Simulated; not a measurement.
# Rh3S, a composed functional: a self-consistent calculation at fixed positions

Program: an electronic-structure code (development build), plane waves with its own PAW datasets. The cell is a known structure type with other elements put in, at an estimated volume. It was generated, and needn't be a real material.

## Input

Lengths are in Å, energies in eV and positions fractional. Keys for the starting density, mixing and convergence are left out.

```yaml
crystal:
  lattice:
    - [3.8205854, 0.0, 0.0]
    - [0.0, 3.8205854, 0.0]
    - [0.0, 0.0, 3.8205854]
  atoms:
    - { symbol: Rh, position: [0.0, 0.5, 0.5] }
    - { symbol: Rh, position: [0.5, 0.0, 0.5] }
    - { symbol: Rh, position: [0.5, 0.5, 0.0] }
    - { symbol: S, position: [0.0, 0.0, 0.0] }
kpoints:
  mp_grid: { grid: [5, 5, 5], shift: [0.0, 0.0, 0.0] }
magnetization:
  spin_polarized: false
scf:
  occupations: { method: gaussian, width: 0.2879 }
  lower_state_search: "off"
hamiltonian:
  pseudopotentials: { kind: paw }
  xc:
    exchange: { pbe: { weight: 1.0, kappa: 0.492, mu: 0.129 } }
    correlation: lda
basis:
  ecutwfc: 420
```

## Result

- Free energy: -20041.7134 eV per cell, -5010.4283 eV per atom (its zero depends on the PAW datasets)
- Energy extrapolated to zero smearing: -20041.6125 eV per cell
- Valence electrons: 57
- k-points at the start of the run: 10
- Spin: not polarised

Electrons near each atom are the smooth valence density's integral over a sphere (radii in Å: Rh 1.40, S 1.32). The spheres may overlap, only waves up to 11 Å⁻¹ are summed, and the values aren't ionic charges.

| Atom | Electrons |
|---|---|
| Rh 1 | 16.37 |
| Rh 2 | 16.37 |
| Rh 3 | 16.37 |
| S 4 | 5.33 |

Long-wave Fourier components of the smooth valence density, as its integral over the cell times exp(-iG·r), in electrons:

| h k l | d, Å | Re | Im |
|---|---|---|---|
| 0 0 1 | 3.821 | -9.16 | 0.00 |
| 0 1 0 | 3.821 | -9.16 | 0.00 |
| 1 0 0 | 3.821 | -9.16 | 0.00 |
| 0 1 1 | 2.702 | -7.65 | 0.00 |
| 0 1 -1 | 2.702 | -7.65 | 0.00 |
| 1 0 1 | 2.702 | -7.65 | 0.00 |
| 1 0 -1 | 2.702 | -7.65 | 0.00 |
| 1 1 0 | 2.702 | -7.65 | 0.00 |
| 1 -1 0 | 2.702 | -7.65 | 0.00 |
| 1 1 1 | 2.206 | 24.3 | 0.00 |
| 1 1 -1 | 2.206 | 24.3 | 0.00 |
| 1 -1 1 | 2.206 | 24.3 | 0.00 |
| 1 -1 -1 | 2.206 | 24.3 | 0.00 |
| 0 0 2 | 1.910 | 19.3 | 0.00 |

This state isn't known to be the ground state.
